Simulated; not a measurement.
# CH4, PBE: a self-consistent calculation at fixed positions

Program: an electronic-structure code (development build), plane waves with its own PAW datasets. The system is an isolated atom, molecule or cluster in a periodic box.

## Input

Lengths are in Å, energies in eV and positions fractional. Keys for the starting density, mixing and convergence are left out.

```yaml
crystal:
  lattice:
    - [9.058449, 0.0, 0.0]
    - [0.0, 9.072266, 0.0]
    - [0.0, 0.0, 9.182781]
  atoms:
    - { symbol: C, position: [0.534775247, 0.503452837, 0.486948767] }
    - { symbol: H, position: [0.563834948, 0.541432741, 0.593919283] }
    - { symbol: H, position: [0.411654394, 0.493805653, 0.487501603] }
    - { symbol: H, position: [0.562027883, 0.588972595, 0.406080717] }
    - { symbol: H, position: [0.588345606, 0.411027405, 0.461675762] }
kpoints:
  mp_grid: { grid: [1, 1, 1], shift: [0.0, 0.0, 0.0] }
magnetization:
  spin_polarized: false
scf:
  occupations: { method: gaussian, width: 0.0202 }
  lower_state_search: "off"
hamiltonian:
  pseudopotentials: { kind: paw }
  xc: pbe
basis:
  ecutwfc: 420
```

## Result

- Free energy: -315.4799 eV per cell, -63.0960 eV per atom (its zero depends on the PAW datasets)
- Energy extrapolated to zero smearing: -315.4799 eV per cell
- Valence electrons: 8
- k-points at the start of the run: 1
- Spin: not polarised

Electrons near each atom are the smooth valence density's integral over a sphere (radii in Å: C 1.06, H 0.66). The spheres may overlap, only waves up to 11 Å⁻¹ are summed, and the values aren't ionic charges.

| Atom | Electrons |
|---|---|
| C 1 | 4.68 |
| H 2 | 0.89 |
| H 3 | 0.84 |
| H 4 | 0.86 |
| H 5 | 1.00 |

Long-wave Fourier components of the smooth valence density, as its integral over the cell times exp(-iG·r), in electrons:

| h k l | d, Å | Re | Im |
|---|---|---|---|
| 0 0 1 | 9.183 | -7.24 | -0.61 |
| 0 1 0 | 9.072 | -7.27 | 0.29 |
| 1 0 0 | 9.058 | -7.07 | 1.54 |
| 0 1 1 | 6.454 | 6.63 | 0.32 |
| 0 1 -1 | 6.454 | 6.57 | -0.68 |
| 1 0 1 | 6.449 | 6.54 | -0.81 |
| 1 0 -1 | 6.449 | 6.29 | -1.88 |
| 1 1 0 | 6.410 | 6.38 | -1.63 |
| 1 -1 0 | 6.410 | 6.51 | -1.06 |
| 1 1 1 | 5.256 | -5.95 | 0.92 |
| 1 1 -1 | 5.256 | -5.71 | 1.80 |
| 1 -1 1 | 5.256 | -5.94 | 0.55 |
| 1 -1 -1 | 5.256 | -5.83 | 1.42 |
| 0 0 2 | 4.591 | 5.39 | 1.02 |

This state isn't known to be the ground state.
